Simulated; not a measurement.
# MgBiCl6, RPBE with spin-orbit coupling: a self-consistent calculation at fixed positions

Program: an electronic-structure code (development build), plane waves with its own PAW datasets. The cell is a known structure type with other elements put in, at an estimated volume. It was generated, and needn't be a real material.

## Input

Lengths are in Å, energies in eV and positions fractional. Keys for the starting density, mixing and convergence are left out.

```yaml
crystal:
  lattice:
    - [3.217208, 5.572364, 0.0]
    - [-3.217208, 5.572364, 0.0]
    - [-3.217208, 1.857451, 5.703136]
  atoms:
    - { symbol: Mg, position: [0.0, 0.0, 0.0] }
    - { symbol: Bi, position: [0.5, 0.0, 0.5] }
    - { symbol: Cl, position: [0.239, 0.859, 0.76] }
    - { symbol: Cl, position: [0.902, 0.479, 0.76] }
    - { symbol: Cl, position: [0.619, 0.142, 0.76] }
    - { symbol: Cl, position: [0.761, 0.141, 0.24] }
    - { symbol: Cl, position: [0.098, 0.521, 0.24] }
    - { symbol: Cl, position: [0.381, 0.858, 0.24] }
kpoints:
  mp_grid: { grid: [4, 4, 3], shift: [0.0, 0.5, 0.5] }
magnetization:
  noncollinear: true
  spin_orbit: true
scf:
  occupations: { method: fermi_dirac }
hamiltonian:
  pseudopotentials: { kind: paw_fr }
  xc: rpbe
basis:
  ecutwfc: 420
```

## Result

- Free energy: -20887.7892 eV per cell, -2610.9737 eV per atom (its zero depends on the PAW datasets)
- Energy extrapolated to zero smearing: -20887.7210 eV per cell
- Valence electrons: 67
- k-points at the start of the run: 24
- Spin: spinor wavefunctions, with every site's spin moment under 0.01 μB

Electrons near each atom are the smooth valence density's integral over a sphere (radii in Å: Mg 1.40, Bi 1.40, Cl 1.28). The spheres may overlap, only waves up to 11 Å⁻¹ are summed, and the values aren't ionic charges.

| Atom | Electrons |
|---|---|
| Mg 1 | 9.19 |
| Bi 2 | 12.66 |
| Cl 3 | 6.23 |
| Cl 4 | 6.23 |
| Cl 5 | 6.23 |
| Cl 6 | 6.23 |
| Cl 7 | 6.23 |
| Cl 8 | 6.23 |

Long-wave Fourier components of the smooth valence density, as its integral over the cell times exp(-iG·r), in electrons:

| h k l | d, Å | Re | Im |
|---|---|---|---|
| 0 0 1 | 5.703 | -1.11 | 0.00 |
| 0 1 1 | 5.298 | -1.34 | 0.00 |
| 1 0 0 | 5.298 | -1.34 | 0.00 |
| 1 1 0 | 5.298 | -1.34 | 0.00 |
| 0 1 0 | 4.669 | 21.8 | 0.00 |
| 1 0 -1 | 4.669 | 21.8 | 0.00 |
| 1 1 1 | 4.669 | 21.8 | 0.00 |
| 0 1 2 | 3.393 | 14.0 | 0.00 |
| 1 0 1 | 3.393 | 14.0 | 0.00 |
| 1 1 -1 | 3.393 | 14.0 | 0.00 |
| 1 2 1 | 3.217 | 4.46 | 0.00 |
| 1 -1 -1 | 3.217 | 4.46 | 0.00 |
| 2 1 0 | 3.217 | 4.46 | 0.00 |
| 0 1 -1 | 2.916 | -1.42 | 0.00 |

This state isn't known to be the ground state.
